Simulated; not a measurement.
# Zn2Al4As8, PBEsol: a self-consistent calculation at fixed positions

Program: an electronic-structure code (development build), plane waves with its own PAW datasets. The cell is a known structure type with other elements put in, at an estimated volume. It was generated, and needn't be a real material.

## Input

Lengths are in Å, energies in eV and positions fractional. Keys for the starting density, mixing and convergence are left out.

```yaml
crystal:
  lattice:
    - [0.0, 4.995396, 4.995396]
    - [4.995396, 0.0, 4.995396]
    - [4.995396, 4.995396, 0.0]
  atoms:
    - { symbol: Zn, position: [0.0, 0.0, 0.0] }
    - { symbol: Zn, position: [0.25, 0.25, 0.25] }
    - { symbol: Al, position: [0.625, 0.625, 0.625] }
    - { symbol: Al, position: [0.125, 0.625, 0.625] }
    - { symbol: Al, position: [0.625, 0.625, 0.125] }
    - { symbol: Al, position: [0.625, 0.125, 0.625] }
    - { symbol: As, position: [0.3842, 0.3842, 0.3842] }
    - { symbol: As, position: [0.4026, 0.8658, 0.8658] }
    - { symbol: As, position: [0.3842, 0.3842, 0.8474] }
    - { symbol: As, position: [0.8658, 0.4026, 0.8658] }
    - { symbol: As, position: [0.8474, 0.3842, 0.3842] }
    - { symbol: As, position: [0.8658, 0.8658, 0.8658] }
    - { symbol: As, position: [0.3842, 0.8474, 0.3842] }
    - { symbol: As, position: [0.8658, 0.8658, 0.4026] }
kpoints:
  mp_grid: { grid: [3, 3, 3], shift: [0.0, 0.0, 0.0] }
magnetization:
  spin_polarized: false
scf:
  occupations: { method: fermi_dirac }
  lower_state_search: "off"
hamiltonian:
  pseudopotentials: { kind: paw }
  xc: pbesol
basis:
  ecutwfc: 420
```

## Result

- Free energy: -47161.8493 eV per cell, -3368.7035 eV per atom (its zero depends on the PAW datasets)
- Energy extrapolated to zero smearing: -47161.7397 eV per cell
- Valence electrons: 156
- k-points at the start of the run: 4
- Spin: not polarised

Electrons near each atom are the smooth valence density's integral over a sphere (radii in Å: Zn 1.40, Al 1.40, As 1.40). The spheres may overlap, only waves up to 11 Å⁻¹ are summed, and the values aren't ionic charges.

| Atom | Electrons |
|---|---|
| Zn 1 | 11.76 |
| Zn 2 | 11.76 |
| Al 3 | 2.75 |
| Al 4 | 2.75 |
| Al 5 | 2.75 |
| Al 6 | 2.75 |
| As 7 | 14.29 |
| As 8 | 14.29 |
| As 9 | 14.29 |
| As 10 | 14.29 |
| As 11 | 14.29 |
| As 12 | 14.29 |
| As 13 | 14.29 |
| As 14 | 14.29 |

Long-wave Fourier components of the smooth valence density, as its integral over the cell times exp(-iG·r), in electrons:

| h k l | d, Å | Re | Im |
|---|---|---|---|
| 0 0 1 | 5.768 | 1.47 | -1.47 |
| 0 1 0 | 5.768 | 1.47 | -1.47 |
| 1 0 0 | 5.768 | 1.47 | -1.47 |
| 1 1 1 | 5.768 | 1.47 | 1.47 |
| 1 2 1 | 3.532 | 19.4 | 0.00 |
| 2 1 1 | 3.532 | 19.4 | 0.00 |
| 0 1 -1 | 3.532 | 19.4 | 0.00 |
| 1 0 -1 | 3.532 | 19.4 | 0.00 |
| 1 1 2 | 3.532 | 19.4 | 0.00 |
| 1 -1 0 | 3.532 | 19.4 | 0.00 |
| 0 1 2 | 3.012 | 7.49 | 7.49 |
| 0 2 1 | 3.012 | 7.49 | 7.49 |
| 1 0 2 | 3.012 | 7.49 | 7.49 |
| 1 1 -1 | 3.012 | 7.49 | -7.49 |

This state isn't known to be the ground state.
